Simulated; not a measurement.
# Li, a composed functional: a self-consistent calculation at fixed positions

Program: an electronic-structure code (development build), plane waves with its own PAW datasets. The cell matches entry 9011004 of the Crystallography Open Database, at 1.015 times its volume per atom.

## Input

Lengths are in Å, energies in eV and positions fractional. Keys for the starting density, mixing and convergence are left out.

```yaml
crystal:
  lattice:
    - [-1.7540503, 1.7540503, 1.7540503]
    - [1.7540503, -1.7540503, 1.7540503]
    - [1.7540503, 1.7540503, -1.7540503]
  atoms:
    - { symbol: Li, position: [0.0, 0.0, 0.0] }
kpoints:
  mp_grid: { grid: [4, 4, 4], shift: [0, 0, 0] }
magnetization:
  spin_polarized: false
scf:
  occupations: { method: fermi_dirac }
hamiltonian:
  pseudopotentials: { kind: paw }
  xc: { preset: r2scan0, exx: 0.378 }
basis:
  ecutwfc: 500
```

## Result

The hybrid ran on the mesh above. Its free energy and density were then corrected to a 7×7×7 mesh, by adding the change that an r2SCAN run showed between the two meshes.

- Free energy: -204.9630 eV per cell, -204.9630 eV per atom (its zero depends on the PAW datasets)
- Valence electrons: 3
- k-points at the start of the run: 8
- Spin: not polarised

Electrons near each atom are the smooth valence density's integral over a sphere (radii in Å: Li 1.40). The spheres may overlap, only waves up to 11 Å⁻¹ are summed, and the values aren't ionic charges.

| Atom | Electrons |
|---|---|
| Li 1 | 2.44 |

Long-wave Fourier components of the smooth valence density, as its integral over the cell times exp(-iG·r), in electrons:

| h k l | d, Å | Re | Im |
|---|---|---|---|
| 0 0 1 | 2.481 | 1.64 | 0.00 |
| 0 1 0 | 2.481 | 1.64 | 0.00 |
| 0 1 -1 | 2.481 | 1.64 | 0.00 |
| 1 0 0 | 2.481 | 1.64 | 0.00 |
| 1 0 -1 | 2.481 | 1.64 | 0.00 |
| 1 -1 0 | 2.481 | 1.64 | 0.00 |
| 1 1 -1 | 1.754 | 1.40 | 0.00 |
| 1 -1 1 | 1.754 | 1.40 | 0.00 |
| 1 -1 -1 | 1.754 | 1.40 | 0.00 |
| 0 1 1 | 1.432 | 1.19 | 0.00 |
| 0 1 -2 | 1.432 | 1.19 | 0.00 |
| 0 2 -1 | 1.432 | 1.19 | 0.00 |
| 1 0 1 | 1.432 | 1.19 | 0.00 |
| 1 0 -2 | 1.432 | 1.19 | 0.00 |

A later search on this cell and these settings reached a state 79 meV per atom lower, so the state above isn't the ground state.
